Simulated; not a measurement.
# Ir4As12, a composed functional: a self-consistent calculation at fixed positions

Program: an electronic-structure code (development build), plane waves with its own PAW datasets. The cell is disordered. It was generated, and needn't be a real material.

## Input

Lengths are in Å, energies in eV and positions fractional. Keys for the starting density, mixing and convergence are left out.

```yaml
crystal:
  lattice:
    - [6.5938, 0.302716, -0.959418]
    - [-0.456567, 6.632553, 0.719786]
    - [-0.82419, -0.359607, 7.086117]
  atoms:
    - { symbol: Ir, position: [0.21989, 0.070718, 0.011633] }
    - { symbol: Ir, position: [0.384567, 0.801491, 0.342735] }
    - { symbol: Ir, position: [0.504012, 0.338169, 0.380385] }
    - { symbol: Ir, position: [0.412116, 0.607454, 0.716994] }
    - { symbol: As, position: [0.117063, 0.486872, 0.390295] }
    - { symbol: As, position: [0.910621, 0.322403, 0.630059] }
    - { symbol: As, position: [0.111859, 0.100153, 0.357758] }
    - { symbol: As, position: [0.730909, 0.17582, 0.153893] }
    - { symbol: As, position: [0.784463, 0.660483, 0.42909] }
    - { symbol: As, position: [0.797962, 0.025833, 0.842815] }
    - { symbol: As, position: [0.056039, 0.801656, 0.728994] }
    - { symbol: As, position: [0.963933, 0.793751, 0.154815] }
    - { symbol: As, position: [0.225782, 0.485105, 0.009742] }
    - { symbol: As, position: [0.821733, 0.528738, 0.89736] }
    - { symbol: As, position: [0.349321, 0.20048, 0.690199] }
    - { symbol: As, position: [0.559992, 0.830364, 0.034836] }
kpoints:
  mp_grid: { grid: [3, 3, 3], shift: [0.5, 0.0, 0.5] }
magnetization:
  spin_polarized: false
scf:
  occupations: { method: fermi_dirac }
  lower_state_search: "off"
hamiltonian:
  pseudopotentials: { kind: paw }
  xc: { exchange: pbe, correlation: pbe }
basis:
  ecutwfc: 420
```

## Result

- Free energy: -106006.5432 eV per cell, -6625.4090 eV per atom (its zero depends on the PAW datasets)
- Energy extrapolated to zero smearing: -106006.3727 eV per cell
- Valence electrons: 248
- k-points at the start of the run: 14
- Spin: not polarised

Electrons near each atom are the smooth valence density's integral over a sphere (radii in Å: Ir 1.40, As 1.40). The spheres may overlap, only waves up to 11 Å⁻¹ are summed, and the values aren't ionic charges.

| Atom | Electrons |
|---|---|
| Ir 1 | 15.76 |
| Ir 2 | 15.70 |
| Ir 3 | 15.63 |
| Ir 4 | 15.71 |
| As 5 | 14.11 |
| As 6 | 13.99 |
| As 7 | 14.07 |
| As 8 | 13.88 |
| As 9 | 14.02 |
| As 10 | 14.05 |
| As 11 | 13.94 |
| As 12 | 14.22 |
| As 13 | 13.84 |
| As 14 | 13.97 |
| As 15 | 13.86 |
| As 16 | 14.03 |

Long-wave Fourier components of the smooth valence density, as its integral over the cell times exp(-iG·r), in electrons:

| h k l | d, Å | Re | Im |
|---|---|---|---|
| 0 0 1 | 6.888 | 5.81 | -5.02 |
| 0 1 0 | 6.671 | -5.67 | 6.35 |
| 1 0 0 | 6.441 | 14.1 | -12.1 |
| 1 0 -1 | 5.457 | 5.00 | 5.18 |
| 0 1 1 | 4.934 | 27.4 | 2.03 |
| 1 -1 0 | 4.686 | 7.18 | -1.15 |
| 0 1 -1 | 4.662 | 20.5 | 19.2 |
| 1 1 0 | 4.584 | -2.10 | 1.13 |
| 1 -1 -1 | 4.362 | -0.88 | 7.17 |
| 1 0 1 | 4.197 | -1.16 | 13.1 |
| 1 1 -1 | 4.098 | -3.40 | 6.37 |
| 1 1 1 | 3.585 | -4.36 | 13.3 |
| 1 -1 1 | 3.520 | -4.94 | 13.9 |
| 0 0 2 | 3.444 | -3.85 | 18.2 |

This state isn't known to be the ground state.
